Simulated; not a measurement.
# Os2Pd4, PBE: a self-consistent calculation at fixed positions

Program: an electronic-structure code (development build), plane waves with its own PAW datasets. The cell is a known structure type with other elements put in, then strained and with its atoms displaced. It was generated, and needn't be a real material.

## Input

Lengths are in Å, energies in eV and positions fractional. Keys for the starting density, mixing and convergence are left out.

```yaml
crystal:
  lattice:
    - [5.089717, 0.031222, 0.003416]
    - [0.035143, 5.829176, 0.00525]
    - [0.001846, 0.002521, 2.778953]
  atoms:
    - { symbol: Os, position: [0.010743, 0.98883, 0.064464] }
    - { symbol: Os, position: [0.526037, 0.504286, 0.481376] }
    - { symbol: Pd, position: [0.17022, 0.354881, 0.000777] }
    - { symbol: Pd, position: [0.823323, 0.643532, 0.033838] }
    - { symbol: Pd, position: [0.673222, 0.140368, 0.503787] }
    - { symbol: Pd, position: [0.332137, 0.869311, 0.502161] }
kpoints:
  mp_grid: { grid: [4, 3, 6], shift: [0.5, 0.5, 0.0] }
magnetization:
  spin_polarized: false
scf:
  occupations: { method: fermi_dirac }
  lower_state_search: "off"
hamiltonian:
  pseudopotentials: { kind: paw }
  xc: pbe
basis:
  ecutwfc: 420
```

## Result

- Free energy: -50648.0430 eV per cell, -8441.3405 eV per atom (its zero depends on the PAW datasets)
- Energy extrapolated to zero smearing: -50647.9377 eV per cell
- Valence electrons: 104
- k-points at the start of the run: 36
- Spin: not polarised

Electrons near each atom are the smooth valence density's integral over a sphere (radii in Å: Os 1.40, Pd 1.40). The spheres may overlap, only waves up to 11 Å⁻¹ are summed, and the values aren't ionic charges.

| Atom | Electrons |
|---|---|
| Os 1 | 16.05 |
| Os 2 | 15.98 |
| Pd 3 | 17.88 |
| Pd 4 | 18.45 |
| Pd 5 | 18.12 |
| Pd 6 | 18.29 |

Long-wave Fourier components of the smooth valence density, as its integral over the cell times exp(-iG·r), in electrons:

| h k l | d, Å | Re | Im |
|---|---|---|---|
| 0 1 0 | 5.829 | 1.30 | 0.56 |
| 1 0 0 | 5.089 | -0.34 | 1.74 |
| 1 1 0 | 3.857 | 4.79 | -3.20 |
| 1 -1 0 | 3.811 | 6.74 | -3.19 |
| 0 2 0 | 2.914 | 9.11 | 0.90 |
| 0 0 1 | 2.779 | -0.85 | -6.25 |
| 2 0 0 | 2.545 | -7.82 | -3.57 |
| 1 2 0 | 2.542 | 33.7 | 1.24 |
| 1 -2 0 | 2.516 | -35.2 | -1.66 |
| 0 1 1 | 2.510 | -9.02 | -0.05 |
| 0 1 -1 | 2.507 | -12.8 | 0.90 |
| 1 0 1 | 2.440 | 32.9 | -4.80 |
| 1 0 -1 | 2.438 | 29.6 | 1.29 |
| 2 1 0 | 2.343 | -22.9 | 2.81 |

This state isn't known to be the ground state.
